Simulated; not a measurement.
# P8Ga11, PBE: a self-consistent calculation at fixed positions

Program: an electronic-structure code (development build), plane waves with its own PAW datasets. The cell is a crystal's, with a point defect. It was generated, and needn't be a real material.

## Input

Lengths are in Å, energies in eV and positions fractional. Keys for the starting density, mixing and convergence are left out.

```yaml
crystal:
  lattice:
    - [-0.06346, 6.784201, 0.023038]
    - [6.135727, -1.752918, 0.054497]
    - [0.659225, -0.035544, -8.42487]
  atoms:
    - { symbol: P, position: [0.094191, 0.411195, 0.851064] }
    - { symbol: P, position: [0.578474, 0.405875, 0.844542] }
    - { symbol: P, position: [0.396197, 0.589367, 0.129243] }
    - { symbol: P, position: [0.895178, 0.621085, 0.151058] }
    - { symbol: P, position: [0.334498, 0.234908, 0.546716] }
    - { symbol: P, position: [0.786957, 0.24604, 0.579898] }
    - { symbol: P, position: [0.183844, 0.738701, 0.460089] }
    - { symbol: P, position: [0.720463, 0.807625, 0.44131] }
    - { symbol: Ga, position: [0.008393, 0.07282, 0.721468] }
    - { symbol: Ga, position: [0.508106, 0.928214, 0.278832] }
    - { symbol: Ga, position: [0.976972, 0.934653, 0.276505] }
    - { symbol: Ga, position: [0.396908, 0.547314, 0.664792] }
    - { symbol: Ga, position: [0.891055, 0.540695, 0.650633] }
    - { symbol: Ga, position: [0.087303, 0.430823, 0.34464] }
    - { symbol: Ga, position: [0.614642, 0.416832, 0.347496] }
    - { symbol: Ga, position: [0.196914, 0.744109, 0.956862] }
    - { symbol: Ga, position: [0.68882, 0.764838, 0.955922] }
    - { symbol: Ga, position: [0.336932, 0.280318, 0.009876] }
    - { symbol: Ga, position: [0.797655, 0.257996, 0.025215] }
kpoints:
  mp_grid: { grid: [3, 3, 2], shift: [0.0, 0.5, 0.0] }
magnetization:
  spin_polarized: false
scf:
  occupations: { method: fermi_dirac }
  lower_state_search: "off"
hamiltonian:
  pseudopotentials: { kind: paw }
  xc: pbe
total_charge: 1
basis:
  ecutwfc: 420
```

## Result

- Free energy: -47660.1670 eV per cell, -2508.4298 eV per atom (its zero depends on the PAW datasets)
- Energy extrapolated to zero smearing: -47660.0643 eV per cell
- Valence electrons: 182
- k-points at the start of the run: 10
- Spin: not polarised

Electrons near each atom are the smooth valence density's integral over a sphere (radii in Å: P 1.39, Ga 1.40). The spheres may overlap, only waves up to 11 Å⁻¹ are summed, and the values aren't ionic charges.

| Atom | Electrons |
|---|---|
| P 1 | 4.87 |
| P 2 | 4.93 |
| P 3 | 4.77 |
| P 4 | 4.75 |
| P 5 | 4.37 |
| P 6 | 4.81 |
| P 7 | 4.57 |
| P 8 | 4.66 |
| Ga 9 | 11.93 |
| Ga 10 | 12.01 |
| Ga 11 | 12.23 |
| Ga 12 | 12.24 |
| Ga 13 | 12.51 |
| Ga 14 | 12.11 |
| Ga 15 | 11.97 |
| Ga 16 | 12.05 |
| Ga 17 | 11.98 |
| Ga 18 | 12.39 |
| Ga 19 | 11.94 |

Long-wave Fourier components of the smooth valence density, as its integral over the cell times exp(-iG·r), in electrons:

| h k l | d, Å | Re | Im |
|---|---|---|---|
| 0 0 1 | 8.431 | 8.38 | -6.69 |
| 1 0 0 | 6.505 | 8.94 | 4.99 |
| 0 1 0 | 6.105 | -24.7 | 0.71 |
| 1 -1 0 | 5.258 | 7.59 | 5.79 |
| 1 0 1 | 5.179 | -0.80 | 6.58 |
| 1 0 -1 | 5.122 | -11.1 | -10.1 |
| 0 1 1 | 5.113 | 10.7 | -10.5 |
| 0 1 -1 | 4.792 | 4.57 | 13.7 |
| 1 -1 -1 | 4.564 | 3.78 | -9.02 |
| 1 -1 1 | 4.366 | -3.15 | 12.4 |
| 0 0 2 | 4.215 | -1.27 | 9.43 |
| 1 1 0 | 3.930 | 10.0 | 2.29 |
| 1 1 1 | 3.633 | 7.24 | 14.3 |
| 0 1 2 | 3.585 | -16.7 | 0.86 |

This state isn't known to be the ground state.
